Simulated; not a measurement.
# Zn2C2Ga6, PBEsol with spin-orbit coupling: a self-consistent calculation at fixed positions

Program: an electronic-structure code (development build), plane waves with its own PAW datasets. The cell is a known structure type with other elements put in, at an estimated volume. It was generated, and needn't be a real material.

## Input

Lengths are in Å, energies in eV and positions fractional. Keys for the starting density, mixing and convergence are left out.

```yaml
crystal:
  lattice:
    - [5.494602, 0.0, 0.0]
    - [-2.747301, 4.758474, 0.0]
    - [-2.747301, 1.586158, 5.914456]
  atoms:
    - { symbol: Zn, position: [0.0, 0.0, 0.0] }
    - { symbol: Zn, position: [0.5, 0.5, 0.5] }
    - { symbol: C, position: [0.25, 0.75, 0.75] }
    - { symbol: C, position: [0.75, 0.25, 0.25] }
    - { symbol: Ga, position: [0.5264, 0.75, 0.75] }
    - { symbol: Ga, position: [0.25, 0.0264, 0.75] }
    - { symbol: Ga, position: [0.9736, 0.4736, 0.75] }
    - { symbol: Ga, position: [0.4736, 0.25, 0.25] }
    - { symbol: Ga, position: [0.75, 0.9736, 0.25] }
    - { symbol: Ga, position: [0.0264, 0.5264, 0.25] }
kpoints:
  mp_grid: { grid: [4, 4, 3], shift: [0.0, 0.0, 0.0] }
magnetization:
  noncollinear: true
  spin_orbit: true
scf:
  occupations: { method: cold, width: 0.0503 }
hamiltonian:
  pseudopotentials: { kind: paw_fr }
  xc: pbesol
total_charge: 1
basis:
  ecutwfc: 420
```

## Result

- Free energy: -29503.7724 eV per cell, -2950.3772 eV per atom (its zero depends on the PAW datasets)
- Energy extrapolated to zero smearing: -29503.7717 eV per cell
- Valence electrons: 109
- k-points at the start of the run: 17
- Spin: spinor wavefunctions, with every site's spin moment under 0.01 μB

Electrons near each atom are the smooth valence density's integral over a sphere (radii in Å: Zn 1.40, C 1.06, Ga 1.40). The spheres may overlap, only waves up to 11 Å⁻¹ are summed, and the values aren't ionic charges.

| Atom | Electrons |
|---|---|
| Zn 1 | 11.64 |
| Zn 2 | 11.64 |
| C 3 | 5.32 |
| C 4 | 5.32 |
| Ga 5 | 13.06 |
| Ga 6 | 13.06 |
| Ga 7 | 13.06 |
| Ga 8 | 13.06 |
| Ga 9 | 13.06 |
| Ga 10 | 13.06 |

Long-wave Fourier components of the smooth valence density, as its integral over the cell times exp(-iG·r), in electrons:

| h k l | d, Å | Re | Im |
|---|---|---|---|
| 0 1 1 | 4.193 | -0.77 | 0.00 |
| 1 0 -1 | 4.193 | -0.77 | 0.00 |
| 1 -1 0 | 4.193 | -0.75 | 0.00 |
| 1 0 1 | 3.245 | 35.6 | 0.00 |
| 0 1 -1 | 3.245 | 35.6 | 0.00 |
| 1 -1 -2 | 3.245 | 35.6 | 0.00 |
| 0 0 2 | 2.957 | -42.5 | 0.00 |
| 1 1 0 | 2.747 | -1.09 | 0.00 |
| 2 -1 -1 | 2.747 | -1.08 | 0.00 |
| 1 -2 -1 | 2.747 | -1.08 | 0.00 |
| 1 1 1 | 2.492 | 37.2 | 0.00 |
| 1 1 -1 | 2.492 | -37.2 | 0.00 |
| 1 -2 0 | 2.492 | 37.2 | 0.00 |
| 1 -2 -2 | 2.492 | -37.2 | 0.00 |

This state isn't known to be the ground state.
